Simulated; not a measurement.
# S2PtRb2, LDA: a self-consistent calculation at fixed positions

Program: an electronic-structure code (development build), plane waves with its own PAW datasets. The cell is strained, with displaced atoms. It was generated, and needn't be a real material.

## Input

Lengths are in Å, energies in eV and positions fractional. Keys for the starting density, mixing and convergence are left out.

```yaml
crystal:
  lattice:
    - [0.039426, -0.04492, 3.601818]
    - [4.920001, -3.756975, 1.899589]
    - [4.813106, 3.666127, -1.792685]
  atoms:
    - { symbol: S, position: [0.722323, 0.795072, 0.227626] }
    - { symbol: S, position: [0.287527, 0.2134, 0.802893] }
    - { symbol: Pt, position: [0.007393, 0.010077, 0.992837] }
    - { symbol: Rb, position: [0.513235, 0.68303, 0.704618] }
    - { symbol: Rb, position: [0.498409, 0.312268, 0.299912] }
kpoints:
  mp_grid: { grid: [6, 3, 3], shift: [0.0, 0.5, 0.0] }
magnetization:
  spin_polarized: false
scf:
  occupations: { method: fermi_dirac, width: 0.0198 }
  lower_state_search: "off"
hamiltonian:
  pseudopotentials: { kind: paw }
  xc: lda
basis:
  ecutwfc: 420
```

## Result

- Free energy: -20330.3375 eV per cell, -4066.0675 eV per atom (its zero depends on the PAW datasets)
- Energy extrapolated to zero smearing: -20330.3375 eV per cell
- Valence electrons: 48
- k-points at the start of the run: 28
- Spin: not polarised

Electrons near each atom are the smooth valence density's integral over a sphere (radii in Å: S 1.32, Pt 1.40, Rb 1.40). The spheres may overlap, only waves up to 11 Å⁻¹ are summed, and the values aren't ionic charges.

| Atom | Electrons |
|---|---|
| S 1 | 5.33 |
| S 2 | 5.49 |
| Pt 3 | 17.16 |
| Rb 4 | 7.47 |
| Rb 5 | 7.47 |

Long-wave Fourier components of the smooth valence density, as the integral over the cell of the density times exp(-iG·r), in electrons:

| h k l | d, Å | Re | Im |
|---|---|---|---|
| 0 1 0 | 5.930 | 12.6 | -1.13 |
| 0 0 1 | 5.827 | 13.7 | 0.53 |
| 0 1 1 | 4.865 | 13.8 | -1.35 |
| 0 1 -1 | 3.688 | 16.7 | -1.51 |
| 1 1 0 | 3.401 | 8.93 | -1.02 |
| 1 0 -1 | 3.353 | 8.78 | -1.60 |
| 1 1 -1 | 3.267 | 0.71 | -1.80 |
| 1 0 0 | 3.205 | 1.42 | -0.16 |
| 0 2 1 | 2.989 | 19.3 | -0.98 |
| 0 2 0 | 2.965 | 0.51 | -1.28 |
| 0 1 2 | 2.949 | 18.4 | -0.05 |
| 0 0 2 | 2.914 | -0.47 | 1.98 |
| 1 2 0 | 2.748 | 13.9 | -1.63 |
| 1 1 1 | 2.690 | 14.6 | -0.72 |

This state isn't known to be the ground state.
